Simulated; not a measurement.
# Ag6Sb2, a composed functional: a self-consistent calculation at fixed positions

Program: an electronic-structure code (development build), plane waves with its own PAW datasets. The cell is a known structure type with other elements put in, at an estimated volume, with no exact symmetry. It was generated, and needn't be a real material.

## Input

Lengths are in Å, energies in eV and positions fractional. Keys for the starting density, mixing and convergence are left out.

```yaml
crystal:
  lattice:
    - [6.06038464, 0.03682192, -0.02136304]
    - [0.02981472, 4.88233665, -0.01025777]
    - [-0.01868824, -0.01108304, 5.27548262]
  atoms:
    - { symbol: Ag, position: [0.258633, 0.005662, 0.836962] }
    - { symbol: Ag, position: [0.757686, 0.000243, 0.841913] }
    - { symbol: Ag, position: [0.755008, 0.493203, 0.171249] }
    - { symbol: Ag, position: [0.249778, 0.50763, 0.155993] }
    - { symbol: Sb, position: [0.991891, 0.017279, 0.321605] }
    - { symbol: Sb, position: [0.49875, 0.492432, 0.663887] }
    - { symbol: Ag, position: [0.998913, 0.497807, 0.674537] }
    - { symbol: Ag, position: [0.500563, 0.003877, 0.322787] }
kpoints:
  mp_grid: { grid: [3, 4, 4], shift: [0.5, 0.5, 0.0] }
magnetization:
  spin_polarized: false
scf:
  occupations: { method: methfessel_paxton, width: 0.1505 }
  lower_state_search: "off"
hamiltonian:
  pseudopotentials: { kind: paw }
  xc: { exchange: { pbe: 0.25, rpbe: 0.75 }, correlation: vwn5 }
basis:
  ecutwfc: 420
```

## Result

- Free energy: -58999.8170 eV per cell, -7374.9771 eV per atom (its zero depends on the PAW datasets)
- Energy extrapolated to zero smearing: -58999.8193 eV per cell
- Valence electrons: 144
- k-points at the start of the run: 24
- Spin: not polarised

Electrons near each atom are the smooth valence density's integral over a sphere (radii in Å: Ag 1.40, Sb 1.40). The spheres may overlap, only waves up to 11 Å⁻¹ are summed, and the values aren't ionic charges.

| Atom | Electrons |
|---|---|
| Ag 1 | 18.07 |
| Ag 2 | 18.08 |
| Ag 3 | 18.09 |
| Ag 4 | 18.07 |
| Sb 5 | 13.15 |
| Sb 6 | 13.14 |
| Ag 7 | 18.06 |
| Ag 8 | 18.07 |

Long-wave Fourier components of the smooth valence density, as its integral over the cell times exp(-iG·r), in electrons:

| h k l | d, Å | Re | Im |
|---|---|---|---|
| 1 0 0 | 6.060 | 0.44 | 0.72 |
| 0 0 1 | 5.275 | 8.05 | -0.96 |
| 0 1 0 | 4.882 | -0.04 | -2.99 |
| 1 0 -1 | 3.993 | -0.64 | -8.18 |
| 1 0 1 | 3.965 | 2.35 | 5.98 |
| 1 1 0 | 3.825 | -7.85 | 0.11 |
| 1 -1 0 | 3.779 | -9.61 | 1.06 |
| 0 1 -1 | 3.591 | 1.78 | -4.27 |
| 0 1 1 | 3.576 | 1.30 | 5.83 |
| 1 1 -1 | 3.108 | 3.93 | 2.74 |
| 1 1 1 | 3.085 | 2.30 | -0.03 |
| 1 -1 -1 | 3.074 | 1.50 | -0.43 |
| 1 -1 1 | 3.071 | 3.27 | 2.51 |
| 2 0 0 | 3.030 | -7.46 | 4.52 |

This state isn't known to be the ground state.
